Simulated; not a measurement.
# Hg2GeS4, PBEsol: a self-consistent calculation at fixed positions

Program: an electronic-structure code (development build), plane waves with its own PAW datasets. The cell is a known structure type with other elements put in, then strained and with its atoms displaced. It was generated, and needn't be a real material.

## Input

Lengths are in Å, energies in eV and positions fractional. Keys for the starting density, mixing and convergence are left out.

```yaml
crystal:
  lattice:
    - [0.013579, 5.381413, 0.03088]
    - [5.312395, 0.013579, -0.056779]
    - [2.719269, 2.666885, -5.158415]
  atoms:
    - { symbol: Hg, position: [0.748511, 0.227789, 0.496402] }
    - { symbol: Hg, position: [0.475514, 0.537723, 0.99397] }
    - { symbol: Ge, position: [0.243505, 0.771921, 0.486166] }
    - { symbol: S, position: [0.102262, 0.607209, 0.251823] }
    - { symbol: S, position: [0.242204, 0.298882, 0.780719] }
    - { symbol: S, position: [0.675343, 0.127722, 0.242383] }
    - { symbol: S, position: [0.910551, 0.827424, 0.794451] }
kpoints:
  mp_grid: { grid: [4, 4, 4], shift: [0.5, 0.5, 0.0] }
magnetization:
  spin_polarized: false
scf:
  occupations: { method: fermi_dirac }
  lower_state_search: "off"
hamiltonian:
  pseudopotentials: { kind: paw }
  xc: pbesol
basis:
  ecutwfc: 420
```

## Result

- Free energy: -35127.4709 eV per cell, -5018.2101 eV per atom (its zero depends on the PAW datasets)
- Energy extrapolated to zero smearing: -35127.4683 eV per cell
- Valence electrons: 78
- k-points at the start of the run: 32
- Spin: not polarised

Electrons near each atom are the smooth valence density's integral over a sphere (radii in Å: Hg 1.40, Ge 1.40, S 1.32). The spheres may overlap, only waves up to 11 Å⁻¹ are summed, and the values aren't ionic charges.

| Atom | Electrons |
|---|---|
| Hg 1 | 19.05 |
| Hg 2 | 18.92 |
| Ge 3 | 13.04 |
| S 4 | 5.73 |
| S 5 | 5.16 |
| S 6 | 5.61 |
| S 7 | 5.47 |

Long-wave Fourier components of the smooth valence density, as its integral over the cell times exp(-iG·r), in electrons:

| h k l | d, Å | Re | Im |
|---|---|---|---|
| 0 0 1 | 5.144 | -9.60 | -0.97 |
| 1 0 0 | 4.792 | -10.4 | 1.34 |
| 0 1 1 | 4.762 | -18.6 | 8.70 |
| 1 0 1 | 4.745 | -12.6 | -5.53 |
| 0 1 0 | 4.678 | -11.5 | -1.46 |
| 1 1 1 | 3.790 | -8.55 | -5.68 |
| 1 -1 0 | 3.770 | -11.9 | 5.96 |
| 1 -1 -1 | 3.076 | 34.1 | -6.88 |
| 1 1 2 | 3.062 | 35.6 | -6.22 |
| 1 1 0 | 3.041 | 32.0 | 8.51 |
| 1 -1 1 | 3.007 | 35.0 | 15.8 |
| 0 1 2 | 2.910 | -10.6 | -0.01 |
| 1 0 -1 | 2.908 | -13.1 | -5.43 |
| 1 0 2 | 2.877 | -12.6 | 1.75 |

This state isn't known to be the ground state.
